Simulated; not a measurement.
# PdMn3Ni, PBE0: a self-consistent calculation at fixed positions

Program: an electronic-structure code (development build), plane waves with its own PAW datasets. The cell is a known structure type with other elements put in, at an estimated volume. It was generated, and needn't be a real material.

## Input

Lengths are in Å, energies in eV and positions fractional. Keys for the starting density, mixing and convergence are left out.

```yaml
crystal:
  lattice:
    - [4.008417, 0.0, 0.0]
    - [0.0, 4.008417, 0.0]
    - [0.0, 0.0, 4.008417]
  atoms:
    - { symbol: Pd, position: [0.0, 0.0, 0.0], spin: 1.0 }
    - { symbol: Mn, position: [0.0, 0.5, 0.5], spin: -4.5 }
    - { symbol: Mn, position: [0.5, 0.0, 0.5], spin: 4.5 }
    - { symbol: Mn, position: [0.5, 0.5, 0.0], spin: -4.5 }
    - { symbol: Ni, position: [0.5, 0.5, 0.5], spin: 2.0 }
kpoints:
  mp_grid: { grid: [3, 3, 3], shift: [0, 0, 0] }
magnetization:
  spin_polarized: true
scf:
  occupations: { method: fermi_dirac }
hamiltonian:
  pseudopotentials: { kind: paw }
  xc: pbe0
basis:
  ecutwfc: 420
```

## Result

The hybrid ran on the mesh above. Its free energy and density were then corrected to a 5×5×5 mesh, by adding the change that a PBE run showed between the two meshes.

- Free energy: -24502.1056 eV per cell, -4900.4211 eV per atom (its zero depends on the PAW datasets)
- Valence electrons: 81
- k-points at the start of the run: 6
- Spin: collinear
- Total spin moment of the cell: about -3.2 μB

Electrons near each atom are the smooth valence density's integral over a sphere (radii in Å: Pd 1.40, Mn 1.40, Ni 1.38). The spheres may overlap, only waves up to 11 Å⁻¹ are summed, and the values aren't ionic charges. The spin moments are the program's own, from other spheres that don't overlap.

| Atom | Electrons | Spin moment, μB |
|---|---|---|
| Pd 1 | 17.31 | 0.19 |
| Mn 2 | 15.16 | -3.44 |
| Mn 3 | 15.10 | 3.68 |
| Mn 4 | 15.16 | -3.44 |
| Ni 5 | 20.15 | -0.24 |

Long-wave Fourier components of the smooth valence density, as its integral over the cell times exp(-iG·r), in electrons:

| h k l | d, Å | Re | Im |
|---|---|---|---|
| 0 0 1 | 4.008 | -13.2 | 0.00 |
| 0 1 0 | 4.008 | -13.4 | 0.00 |
| 1 0 0 | 4.008 | -13.2 | 0.00 |
| 0 1 1 | 2.834 | 14.5 | 0.00 |
| 0 1 -1 | 2.834 | 14.5 | 0.00 |
| 1 0 1 | 2.834 | 14.5 | 0.00 |
| 1 0 -1 | 2.834 | 14.5 | 0.00 |
| 1 1 0 | 2.834 | 14.5 | 0.00 |
| 1 -1 0 | 2.834 | 14.5 | 0.00 |
| 1 1 1 | 2.314 | 23.0 | 0.00 |
| 1 1 -1 | 2.314 | 23.0 | 0.00 |
| 1 -1 1 | 2.314 | 23.0 | 0.00 |
| 1 -1 -1 | 2.314 | 23.0 | 0.00 |
| 0 0 2 | 2.004 | 40.5 | 0.00 |

This state isn't known to be the ground state.
